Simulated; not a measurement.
# DyPd3B, PBE: a self-consistent calculation at fixed positions

Program: an electronic-structure code (development build), plane waves with its own PAW datasets. The cell is strained, with displaced atoms. It was generated, and needn't be a real material.

## Input

Lengths are in Å, energies in eV and positions fractional. Keys for the starting density, mixing and convergence are left out.

```yaml
crystal:
  lattice:
    - [3.937127, 0.077111, -0.036515]
    - [0.077111, 4.057848, -0.010444]
    - [-0.036515, -0.010444, 4.046236]
  atoms:
    - { symbol: Dy, position: [0.016631, 0.999811, 0.004947] }
    - { symbol: Pd, position: [0.010761, 0.508595, 0.509845] }
    - { symbol: Pd, position: [0.504421, 0.999433, 0.505142] }
    - { symbol: Pd, position: [0.51104, 0.50048, 0.998663] }
    - { symbol: B, position: [0.497525, 0.495577, 0.499043] }
kpoints:
  mp_grid: { grid: [5, 5, 5], shift: [0.0, 0.5, 0.5] }
magnetization:
  spin_polarized: true
scf:
  occupations: { method: fermi_dirac }
hamiltonian:
  pseudopotentials: { kind: paw }
  xc: pbe
basis:
  ecutwfc: 420
```

## Result

- Free energy: -31680.7446 eV per cell, -6336.1489 eV per atom (its zero depends on the PAW datasets)
- Energy extrapolated to zero smearing: -31680.6399 eV per cell
- Valence electrons: 77
- k-points at the start of the run: 63
- Spin: collinear
- Total spin moment of the cell: about 4.8 μB

Electrons near each atom are the smooth valence density's integral over a sphere (radii in Å: Dy 1.40, Pd 1.40, B 1.15). The spheres may overlap, only waves up to 11 Å⁻¹ are summed, and the values aren't ionic charges. The spin moments are the program's own, from other spheres that don't overlap.

| Atom | Electrons | Spin moment, μB |
|---|---|---|
| Dy 1 | 18.15 | 4.63 |
| Pd 2 | 17.99 | 0.01 |
| Pd 3 | 17.91 | 0.01 |
| Pd 4 | 17.91 | 0.02 |
| B 5 | 3.88 | 0.01 |

Long-wave Fourier components of the smooth valence density, as its integral over the cell times exp(-iG·r), in electrons:

| h k l | d, Å | Re | Im |
|---|---|---|---|
| 0 1 0 | 4.056 | -0.86 | 0.81 |
| 0 0 1 | 4.046 | -0.86 | 0.96 |
| 1 0 0 | 3.934 | -0.93 | -1.19 |
| 1 1 0 | 2.880 | 2.27 | -0.37 |
| 0 1 -1 | 2.871 | 2.24 | 0.24 |
| 0 1 1 | 2.858 | 2.16 | -1.34 |
| 1 0 -1 | 2.846 | 2.25 | 0.11 |
| 1 0 1 | 2.795 | 2.20 | -0.15 |
| 1 -1 0 | 2.771 | 2.11 | -1.50 |
| 1 1 -1 | 2.365 | 37.0 | -2.01 |
| 1 1 1 | 2.328 | 36.2 | -4.16 |
| 1 -1 -1 | 2.296 | 35.9 | -0.97 |
| 1 -1 1 | 2.276 | 35.4 | -3.09 |
| 0 2 0 | 2.028 | 31.8 | -0.75 |

This state isn't known to be the ground state. An open f shell has many self-consistent states, and a run often ends in a higher one.
